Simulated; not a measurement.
# Fe2Nb2O8, PBE +U: a self-consistent calculation at fixed positions

Program: an electronic-structure code (development build), plane waves with its own PAW datasets. The cell matches entry 2002235 of the Crystallography Open Database, at 1.014 times its volume per atom.

## Input

Lengths are in Å, energies in eV and positions fractional. Keys for the starting density, mixing and convergence are left out.

```yaml
crystal:
  lattice:
    - [5.01533496, 0.0, 0.0]
    - [0.0, 5.63320975, 0.0]
    - [-0.00488272, 0.0, 4.65867552]
  atoms:
    - { symbol: Fe, position: [0.25, 0.6687, 0.5], spin: -2.0 }
    - { symbol: Fe, position: [0.75, 0.3313, 0.5], spin: 2.0 }
    - { symbol: Nb, position: [0.25, 0.1824, 0.0], spin: -3.0 }
    - { symbol: Nb, position: [0.75, 0.8176, 0.0], spin: 3.0 }
    - { symbol: O, position: [0.919, 0.116, 0.767] }
    - { symbol: O, position: [0.581, 0.116, 0.233] }
    - { symbol: O, position: [0.081, 0.884, 0.233] }
    - { symbol: O, position: [0.419, 0.884, 0.767] }
    - { symbol: O, position: [0.418, 0.384, 0.738] }
    - { symbol: O, position: [0.082, 0.384, 0.262] }
    - { symbol: O, position: [0.582, 0.616, 0.262] }
    - { symbol: O, position: [0.918, 0.616, 0.738] }
kpoints:
  mp_grid: { grid: [4, 3, 4], shift: [0.0, 0.5, 0.5] }
magnetization:
  spin_polarized: true
scf:
  occupations: { method: fermi_dirac }
  lower_state_search: "off"
hamiltonian:
  pseudopotentials: { kind: paw }
  xc: pbe
  hubbard:
    projectors: all-electron-ortho-atomic
    sites: [{ species: Fe, l: d, u_eff: 5.72 }]
basis:
  ecutwfc: 420
```

## Result

- Free energy: -22605.4798 eV per cell, -1883.7900 eV per atom (its zero depends on the PAW datasets)
- Valence electrons: 106
- Spin: collinear
- Total spin moment of the cell: about 0.0 μB

Electrons near each atom are the smooth valence density's integral over a sphere (radii in Å: Fe 1.40, Nb 1.40, O 0.95). The spheres may overlap, only waves up to 11 Å⁻¹ are summed, and the values aren't ionic charges. The spin moments are the program's own, from other spheres that don't overlap.

| Atom | Electrons | Spin moment, μB |
|---|---|---|
| Fe 1 | 15.69 | -3.92 |
| Fe 2 | 15.69 | 3.92 |
| Nb 3 | 12.04 | 0.01 |
| Nb 4 | 12.04 | -0.01 |
| O 5 | 5.76 | 0.09 |
| O 6 | 5.76 | 0.09 |
| O 7 | 5.76 | -0.09 |
| O 8 | 5.76 | -0.09 |
| O 9 | 5.79 | 0.02 |
| O 10 | 5.79 | 0.02 |
| O 11 | 5.79 | -0.02 |
| O 12 | 5.79 | -0.02 |

Long-wave Fourier components of the smooth valence density, as its integral over the cell times exp(-iG·r), in electrons:

| h k l | d, Å | Re | Im |
|---|---|---|---|
| 0 1 0 | 5.633 | -5.17 | 0.00 |
| 0 0 1 | 4.659 | -7.23 | 0.00 |
| 1 1 0 | 3.746 | 6.67 | 0.00 |
| 1 -1 0 | 3.746 | -6.67 | 0.00 |
| 0 1 1 | 3.590 | 20.9 | 0.00 |
| 0 1 -1 | 3.590 | 20.9 | 0.00 |
| 1 1 -1 | 2.920 | -29.6 | 0.00 |
| 1 -1 -1 | 2.920 | 29.6 | 0.00 |
| 1 1 1 | 2.918 | -29.6 | 0.00 |
| 1 -1 1 | 2.918 | 29.6 | 0.00 |
| 0 2 0 | 2.817 | -15.5 | 0.00 |
| 2 0 0 | 2.508 | -14.3 | 0.00 |
| 1 2 0 | 2.456 | -9.60 | 0.00 |
| 1 -2 0 | 2.456 | 9.60 | 0.00 |

This state isn't known to be the ground state.
